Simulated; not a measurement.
# ONH2, revPBE: a self-consistent calculation at fixed positions

Program: an electronic-structure code (development build), plane waves with its own PAW datasets. The system is an isolated atom, molecule or cluster in a periodic box.

## Input

Lengths are in Å, energies in eV and positions fractional. Keys for the starting density, mixing and convergence are left out.

```yaml
crystal:
  lattice:
    - [10.39641, 0.0, 0.0]
    - [0.0, 10.421041, 0.0]
    - [0.0, 0.0, 10.460086]
  atoms:
    - { symbol: O, position: [0.548506846, 0.572408252, 0.491532848] }
    - { symbol: "N", position: [0.508553726, 0.468889143, 0.423494074], spin: 1.0 }
    - { symbol: H, position: [0.566422542, 0.540770604, 0.576505926] }
    - { symbol: H, position: [0.433577458, 0.427591748, 0.470292179] }
kpoints:
  mp_grid: { grid: [1, 1, 1], shift: [0.0, 0.0, 0.0] }
magnetization:
  spin_polarized: true
scf:
  occupations: { method: cold, width: 0.0283 }
hamiltonian:
  pseudopotentials: { kind: paw }
  xc: revpbe
basis:
  ecutwfc: 420
```

## Result

- Free energy: -982.5949 eV per cell, -245.6487 eV per atom (its zero depends on the PAW datasets)
- Energy extrapolated to zero smearing: -982.5949 eV per cell
- Valence electrons: 13
- k-points at the start of the run: 1
- Spin: collinear
- Total spin moment of the cell: about 1.0 μB

Electrons near each atom are the smooth valence density's integral over a sphere (radii in Å: O 0.95, N 1.02, H 0.66). The spheres may overlap, only waves up to 11 Å⁻¹ are summed, and the values aren't ionic charges. The spin moments are the program's own, from other spheres that don't overlap.

| Atom | Electrons | Spin moment, μB |
|---|---|---|
| O 1 | 5.98 | 0.06 |
| N 2 | 5.20 | 0.21 |
| H 3 | 1.06 | 0.01 |
| H 4 | 0.99 | 0.00 |

Long-wave Fourier components of the smooth valence density, as its integral over the cell times exp(-iG·r), in electrons:

| h k l | d, Å | Re | Im |
|---|---|---|---|
| 0 0 1 | 10.460 | -11.8 | -2.54 |
| 0 1 0 | 10.421 | -11.7 | 1.51 |
| 1 0 0 | 10.396 | -12.1 | 2.07 |
| 0 1 1 | 7.383 | 10.2 | 0.78 |
| 0 1 -1 | 7.383 | 11.1 | -3.94 |
| 1 0 1 | 7.374 | 11.1 | 0.48 |
| 1 0 -1 | 7.374 | 11.0 | -4.37 |
| 1 1 0 | 7.360 | 10.0 | -3.19 |
| 1 -1 0 | 7.360 | 11.9 | -0.46 |
| 1 1 1 | 6.019 | -8.65 | 0.90 |
| 1 1 -1 | 6.019 | -9.43 | 5.41 |
| 1 -1 1 | 6.019 | -11.3 | -1.98 |
| 1 -1 -1 | 6.019 | -10.3 | 2.55 |
| 0 0 2 | 5.230 | 8.99 | 4.01 |

This state isn't known to be the ground state.
